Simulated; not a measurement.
# CrHf7O16, r2SCAN: a self-consistent calculation at fixed positions

Program: an electronic-structure code (development build), plane waves with its own PAW datasets. The cell is a crystal's, with a point defect. It was generated, and needn't be a real material.

## Input

Lengths are in Å, energies in eV and positions fractional. Keys for the starting density, mixing and convergence are left out.

```yaml
crystal:
  lattice:
    - [0.0, 5.12155901, 5.12155901]
    - [5.12155901, 0.0, 5.12155901]
    - [5.12155901, 5.12155901, 0.0]
  atoms:
    - { symbol: Cr, position: [0.0, 0.0, 0.0], spin: 2.0 }
    - { symbol: Hf, position: [0.0, 0.0, 0.5] }
    - { symbol: Hf, position: [0.0, 0.5, 0.0] }
    - { symbol: Hf, position: [0.0, 0.5, 0.5] }
    - { symbol: Hf, position: [0.5, 0.0, 0.0] }
    - { symbol: Hf, position: [0.5, 0.0, 0.5] }
    - { symbol: Hf, position: [0.5, 0.5, 0.0] }
    - { symbol: Hf, position: [0.5, 0.5, 0.5] }
    - { symbol: O, position: [0.123540286, 0.123540286, 0.123540286] }
    - { symbol: O, position: [0.123540286, 0.123540286, 0.629379143] }
    - { symbol: O, position: [0.123540286, 0.629379143, 0.123540286] }
    - { symbol: O, position: [0.125, 0.625, 0.625] }
    - { symbol: O, position: [0.629379143, 0.123540286, 0.123540286] }
    - { symbol: O, position: [0.625, 0.125, 0.625] }
    - { symbol: O, position: [0.625, 0.625, 0.125] }
    - { symbol: O, position: [0.625, 0.625, 0.625] }
    - { symbol: O, position: [0.375, 0.375, 0.375] }
    - { symbol: O, position: [0.375, 0.375, 0.875] }
    - { symbol: O, position: [0.375, 0.875, 0.375] }
    - { symbol: O, position: [0.370620857, 0.876459714, 0.876459714] }
    - { symbol: O, position: [0.875, 0.375, 0.375] }
    - { symbol: O, position: [0.876459714, 0.370620857, 0.876459714] }
    - { symbol: O, position: [0.876459714, 0.876459714, 0.370620857] }
    - { symbol: O, position: [0.876459714, 0.876459714, 0.876459714] }
kpoints:
  mp_grid: { grid: [3, 3, 3], shift: [0.0, 0.0, 0.0] }
magnetization:
  spin_polarized: true
scf:
  occupations: { method: fermi_dirac }
hamiltonian:
  pseudopotentials: { kind: paw }
  xc: r2scan
basis:
  ecutwfc: 500
```

## Result

- Free energy: -122652.0868 eV per cell, -5110.5036 eV per atom (its zero depends on the PAW datasets)
- Energy extrapolated to zero smearing: -122652.0863 eV per cell
- Valence electrons: 292
- k-points at the start of the run: 4
- Spin: collinear

Electrons near each atom are the smooth valence density's integral over a sphere (radii in Å: Cr 1.40, Hf 1.40, O 0.95). The spheres may overlap, only waves up to 11 Å⁻¹ are summed, and the values aren't ionic charges. The spin moments are the program's own, from other spheres that don't overlap.

| Atom | Electrons | Spin moment, μB |
|---|---|---|
| Cr 1 | 13.02 | 2.20 |
| Hf 2 | 23.97 | 0.00 |
| Hf 3 | 23.97 | 0.00 |
| Hf 4 | 23.97 | 0.00 |
| Hf 5 | 23.97 | 0.00 |
| Hf 6 | 23.97 | 0.00 |
| Hf 7 | 23.97 | 0.00 |
| Hf 8 | 23.97 | 0.00 |
| O 9 | 5.76 | -0.05 |
| O 10 | 5.76 | -0.05 |
| O 11 | 5.76 | -0.05 |
| O 12 | 5.83 | -0.01 |
| O 13 | 5.76 | -0.05 |
| O 14 | 5.83 | -0.01 |
| O 15 | 5.83 | -0.01 |
| O 16 | 5.83 | -0.01 |
| O 17 | 5.83 | -0.01 |
| O 18 | 5.83 | -0.01 |
| O 19 | 5.83 | -0.01 |
| O 20 | 5.76 | -0.05 |
| O 21 | 5.83 | -0.01 |
| O 22 | 5.76 | -0.05 |
| O 23 | 5.76 | -0.05 |
| O 24 | 5.76 | -0.05 |

Long-wave Fourier components of the smooth valence density, as its integral over the cell times exp(-iG·r), in electrons:

| h k l | d, Å | Re | Im |
|---|---|---|---|
| 0 0 1 | 5.914 | -10.2 | 0.00 |
| 0 1 0 | 5.914 | -10.2 | 0.00 |
| 1 0 0 | 5.914 | -10.2 | 0.00 |
| 1 1 1 | 5.914 | -10.2 | 0.00 |
| 0 1 1 | 5.122 | -9.40 | 0.00 |
| 1 0 1 | 5.122 | -9.40 | 0.00 |
| 1 1 0 | 5.122 | -9.40 | 0.00 |
| 0 1 -1 | 3.622 | -9.09 | 0.00 |
| 1 0 -1 | 3.622 | -9.09 | 0.00 |
| 1 1 2 | 3.622 | -9.09 | 0.00 |
| 1 2 1 | 3.622 | -9.09 | 0.00 |
| 1 -1 0 | 3.622 | -9.09 | 0.00 |
| 2 1 1 | 3.622 | -9.09 | 0.00 |
| 0 1 2 | 3.088 | -8.13 | 0.00 |

This state isn't known to be the ground state.
